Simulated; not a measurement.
# Ga9K3, a composed functional: a self-consistent calculation at fixed positions

Program: an electronic-structure code (development build), plane waves with its own PAW datasets. The cell is strained, with displaced atoms. It was generated, and needn't be a real material.

## Input

Lengths are in Å, energies in eV and positions fractional. Keys for the starting density, mixing and convergence are left out.

```yaml
crystal:
  lattice:
    - [0.001268, 6.363887, 0.012645]
    - [6.337883, 0.001268, -0.043597]
    - [3.220961, 3.167674, -7.758197]
  atoms:
    - { symbol: Ga, position: [0.406258, 0.731369, 0.21409] }
    - { symbol: Ga, position: [0.314015, 0.607717, 0.77603] }
    - { symbol: Ga, position: [0.370362, 0.088983, 0.216534] }
    - { symbol: Ga, position: [0.896287, 0.617741, 0.784294] }
    - { symbol: Ga, position: [0.202177, 0.442968, 0.547269] }
    - { symbol: Ga, position: [0.578138, 0.780438, 0.439247] }
    - { symbol: Ga, position: [0.229609, 0.028827, 0.541686] }
    - { symbol: Ga, position: [0.997877, 0.783171, 0.448695] }
    - { symbol: K, position: [0.873884, 0.370546, 0.251313] }
    - { symbol: K, position: [0.611902, 0.126866, 0.756532] }
    - { symbol: K, position: [0.01012, 0.988449, 0.019854] }
    - { symbol: Ga, position: [0.496271, 0.497417, 0.995359] }
kpoints:
  mp_grid: { grid: [3, 3, 3], shift: [0.0, 0.0, 0.5] }
magnetization:
  spin_polarized: false
scf:
  occupations: { method: fermi_dirac, width: 0.0128 }
  lower_state_search: "off"
hamiltonian:
  pseudopotentials: { kind: paw }
  xc:
    exchange: { pbe: { weight: 1.0, kappa: 0.634, mu: 0.143 } }
    correlation: pbesol
basis:
  ecutwfc: 420
```

## Result

- Free energy: -38325.6649 eV per cell, -3193.8054 eV per atom (its zero depends on the PAW datasets)
- Energy extrapolated to zero smearing: -38325.6648 eV per cell
- Valence electrons: 144
- k-points at the start of the run: 14
- Spin: not polarised

Electrons near each atom are the smooth valence density's integral over a sphere (radii in Å: Ga 1.40, K 1.40). The spheres may overlap, only waves up to 11 Å⁻¹ are summed, and the values aren't ionic charges.

| Atom | Electrons |
|---|---|
| Ga 1 | 12.08 |
| Ga 2 | 11.95 |
| Ga 3 | 12.16 |
| Ga 4 | 11.98 |
| Ga 5 | 11.95 |
| Ga 6 | 11.91 |
| Ga 7 | 11.93 |
| Ga 8 | 12.06 |
| K 9 | 7.81 |
| K 10 | 7.84 |
| K 11 | 7.83 |
| Ga 12 | 12.03 |

Long-wave Fourier components of the smooth valence density, as its integral over the cell times exp(-iG·r), in electrons:

| h k l | d, Å | Re | Im |
|---|---|---|---|
| 0 0 1 | 7.742 | -16.0 | -2.18 |
| 1 0 0 | 5.894 | -11.4 | -26.4 |
| 0 1 1 | 5.893 | -10.7 | -29.7 |
| 1 0 1 | 5.878 | -15.6 | 23.8 |
| 0 1 0 | 5.838 | -8.25 | 26.9 |
| 1 1 1 | 4.492 | -2.05 | 0.27 |
| 1 -1 0 | 4.490 | 1.88 | -2.21 |
| 0 1 2 | 4.029 | -11.3 | -4.60 |
| 1 0 -1 | 4.016 | -10.5 | 0.37 |
| 1 0 2 | 4.001 | -7.92 | -3.07 |
| 0 1 -1 | 3.976 | -9.91 | 7.19 |
| 1 -1 -1 | 3.905 | 5.28 | -2.02 |
| 1 1 2 | 3.897 | 3.30 | 3.99 |
| 1 1 0 | 3.874 | 0.24 | -4.21 |

This state isn't known to be the ground state.
